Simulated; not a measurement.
# MnZn3F12K4, PBEsol +U: a self-consistent calculation at fixed positions

Program: an electronic-structure code (development build), plane waves with its own PAW datasets. The cell is a crystal's, with a point defect. It was generated, and needn't be a real material.

## Input

Lengths are in Å, energies in eV and positions fractional. Keys for the starting density, mixing and convergence are left out.

```yaml
crystal:
  lattice:
    - [4.02666858, 4.02666858, 0.0]
    - [-4.02666858, 4.02666858, 0.0]
    - [0.0, 0.0, 8.05333715]
  atoms:
    - { symbol: Mn, position: [0.0, 0.0, 0.0], spin: 3.0 }
    - { symbol: Zn, position: [0.0, 0.0, 0.5] }
    - { symbol: Zn, position: [0.5, 0.5, 0.0] }
    - { symbol: Zn, position: [0.5, 0.5, 0.5] }
    - { symbol: F, position: [0.266012851, 0.733987149, 0.0] }
    - { symbol: F, position: [0.25, 0.75, 0.5] }
    - { symbol: F, position: [0.733987149, 0.266012851, 0.0] }
    - { symbol: F, position: [0.75, 0.25, 0.5] }
    - { symbol: F, position: [0.266012851, 0.266012851, 0.0] }
    - { symbol: F, position: [0.25, 0.25, 0.5] }
    - { symbol: F, position: [0.733987149, 0.733987149, 0.0] }
    - { symbol: F, position: [0.75, 0.75, 0.5] }
    - { symbol: F, position: [0.0, 0.0, 0.266012851] }
    - { symbol: F, position: [0.0, 0.0, 0.733987149] }
    - { symbol: F, position: [0.5, 0.5, 0.25] }
    - { symbol: F, position: [0.5, 0.5, 0.75] }
    - { symbol: K, position: [0.5, 0.0, 0.25] }
    - { symbol: K, position: [0.5, 0.0, 0.75] }
    - { symbol: K, position: [0.0, 0.5, 0.25] }
    - { symbol: K, position: [0.0, 0.5, 0.75] }
kpoints:
  mp_grid: { grid: [3, 3, 3], shift: [0.0, 0.0, 0.0] }
magnetization:
  spin_polarized: true
scf:
  occupations: { method: fermi_dirac, width: 0.0277 }
hamiltonian:
  pseudopotentials: { kind: paw }
  xc: pbesol
  hubbard:
    projectors: all-electron-ortho-atomic
    sites: [{ species: Mn, l: d, u_eff: 4.61 }]
basis:
  ecutwfc: 420
total_charge: 2
```

## Result

- Free energy: -29405.7607 eV per cell, -1470.2880 eV per atom (its zero depends on the PAW datasets)
- Energy extrapolated to zero smearing: -29405.7508 eV per cell
- Valence electrons: 169
- k-points at the start of the run: 6
- Spin: collinear
- Total spin moment of the cell: about 3.2 μB

Electrons near each atom are the smooth valence density's integral over a sphere (radii in Å: Mn 1.40, Zn 1.40, F 0.96, K 1.40). The spheres may overlap, only waves up to 11 Å⁻¹ are summed, and the values aren't ionic charges. The spin moments are the program's own, from other spheres that don't overlap.

| Atom | Electrons | Spin moment, μB |
|---|---|---|
| Mn 1 | 13.78 | 4.04 |
| Zn 2 | 11.90 | -0.14 |
| Zn 3 | 12.27 | -0.20 |
| Zn 4 | 11.55 | -0.11 |
| F 5 | 6.69 | -0.08 |
| F 6 | 6.67 | -0.06 |
| F 7 | 6.69 | -0.08 |
| F 8 | 6.67 | -0.06 |
| F 9 | 6.69 | -0.08 |
| F 10 | 6.67 | -0.06 |
| F 11 | 6.69 | -0.08 |
| F 12 | 6.67 | -0.06 |
| F 13 | 6.68 | -0.07 |
| F 14 | 6.68 | -0.07 |
| F 15 | 6.67 | -0.10 |
| F 16 | 6.67 | -0.10 |
| K 17 | 7.78 | 0.00 |
| K 18 | 7.78 | 0.00 |
| K 19 | 7.78 | 0.00 |
| K 20 | 7.78 | 0.00 |

Eigenvalues of the Hubbard occupation matrices (spin up; spin down):

- Mn 1 3d: 0.86 0.89 1.00 1.00 1.00; 0.03 0.03 0.03 0.08 0.08

Long-wave Fourier components of the smooth valence density, as its integral over the cell times exp(-iG·r), in electrons:

| h k l | d, Å | Re | Im |
|---|---|---|---|
| 0 0 1 | 8.053 | 1.25 | 0.00 |
| 0 1 0 | 5.695 | -0.18 | 0.00 |
| 1 0 0 | 5.695 | -0.18 | 0.00 |
| 0 1 1 | 4.650 | -1.48 | 0.00 |
| 0 1 -1 | 4.650 | -1.48 | 0.00 |
| 1 0 1 | 4.650 | -1.48 | 0.00 |
| 1 0 -1 | 4.650 | -1.48 | 0.00 |
| 1 1 0 | 4.027 | 39.5 | 0.00 |
| 1 -1 0 | 4.027 | 39.5 | 0.00 |
| 0 0 2 | 4.027 | 39.5 | 0.00 |
| 1 1 1 | 3.602 | 1.15 | 0.00 |
| 1 1 -1 | 3.602 | 1.15 | 0.00 |
| 1 -1 1 | 3.602 | 1.15 | 0.00 |
| 1 -1 -1 | 3.602 | 1.15 | 0.00 |

This state isn't known to be the ground state.
